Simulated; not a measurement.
# Bi2Ag2K4, PBE: a self-consistent calculation at fixed positions

Program: an electronic-structure code (development build), plane waves with its own PAW datasets. The cell is strained, with displaced atoms. It was generated, and needn't be a real material.

## Input

Lengths are in Å, energies in eV and positions fractional. Keys for the starting density, mixing and convergence are left out.

```yaml
crystal:
  lattice:
    - [5.472565, 4.275871, 0.029791]
    - [5.416968, -4.205811, -0.043497]
    - [0.008216, -0.05536, -6.455681]
  atoms:
    - { symbol: Bi, position: [0.234523, 0.794928, 0.738905] }
    - { symbol: Bi, position: [0.776868, 0.213659, 0.252252] }
    - { symbol: Ag, position: [0.499877, 0.488334, 0.965777] }
    - { symbol: Ag, position: [0.508135, 0.4836, 0.491575] }
    - { symbol: K, position: [0.659631, 0.00125, 0.756003] }
    - { symbol: K, position: [0.297749, 0.025288, 0.218411] }
    - { symbol: K, position: [0.978779, 0.692961, 0.263117] }
    - { symbol: K, position: [0.025281, 0.330803, 0.761089] }
kpoints:
  mp_grid: { grid: [3, 3, 3], shift: [0.0, 0.5, 0.0] }
magnetization:
  spin_polarized: false
scf:
  occupations: { method: fermi_dirac }
  lower_state_search: "off"
hamiltonian:
  pseudopotentials: { kind: paw }
  xc: pbe
basis:
  ecutwfc: 420
```

## Result

- Free energy: -46127.8816 eV per cell, -5765.9852 eV per atom (its zero depends on the PAW datasets)
- Energy extrapolated to zero smearing: -46127.8805 eV per cell
- Valence electrons: 104
- k-points at the start of the run: 14
- Spin: not polarised

Electrons near each atom are the smooth valence density's integral over a sphere (radii in Å: Bi 1.40, Ag 1.40, K 1.40). The spheres may overlap, only waves up to 11 Å⁻¹ are summed, and the values aren't ionic charges.

| Atom | Electrons |
|---|---|
| Bi 1 | 12.91 |
| Bi 2 | 12.91 |
| Ag 3 | 17.96 |
| Ag 4 | 17.96 |
| K 5 | 7.83 |
| K 6 | 7.83 |
| K 7 | 7.83 |
| K 8 | 7.82 |

Long-wave Fourier components of the smooth valence density, as the integral over the cell of the density times exp(-iG·r), in electrons:

| h k l | d, Å | Re | Im |
|---|---|---|---|
| 1 0 0 | 6.733 | -22.5 | -0.30 |
| 0 1 0 | 6.649 | -19.2 | -4.02 |
| 0 0 1 | 6.455 | 0.22 | 2.90 |
| 1 1 0 | 5.444 | 42.7 | 0.92 |
| 1 0 -1 | 4.688 | -13.0 | 3.68 |
| 0 1 1 | 4.667 | -9.10 | -3.91 |
| 1 0 1 | 4.632 | 12.1 | -6.42 |
| 0 1 -1 | 4.597 | 12.1 | 1.41 |
| 1 -1 0 | 4.240 | 2.41 | -4.50 |
| 1 1 1 | 4.167 | 0.03 | -0.58 |
| 1 1 -1 | 4.156 | -3.85 | -2.00 |
| 1 -1 -1 | 3.572 | 14.5 | 2.09 |
| 1 -1 1 | 3.516 | -13.9 | 0.44 |
| 2 0 0 | 3.367 | 13.9 | -2.31 |

This state isn't known to be the ground state.
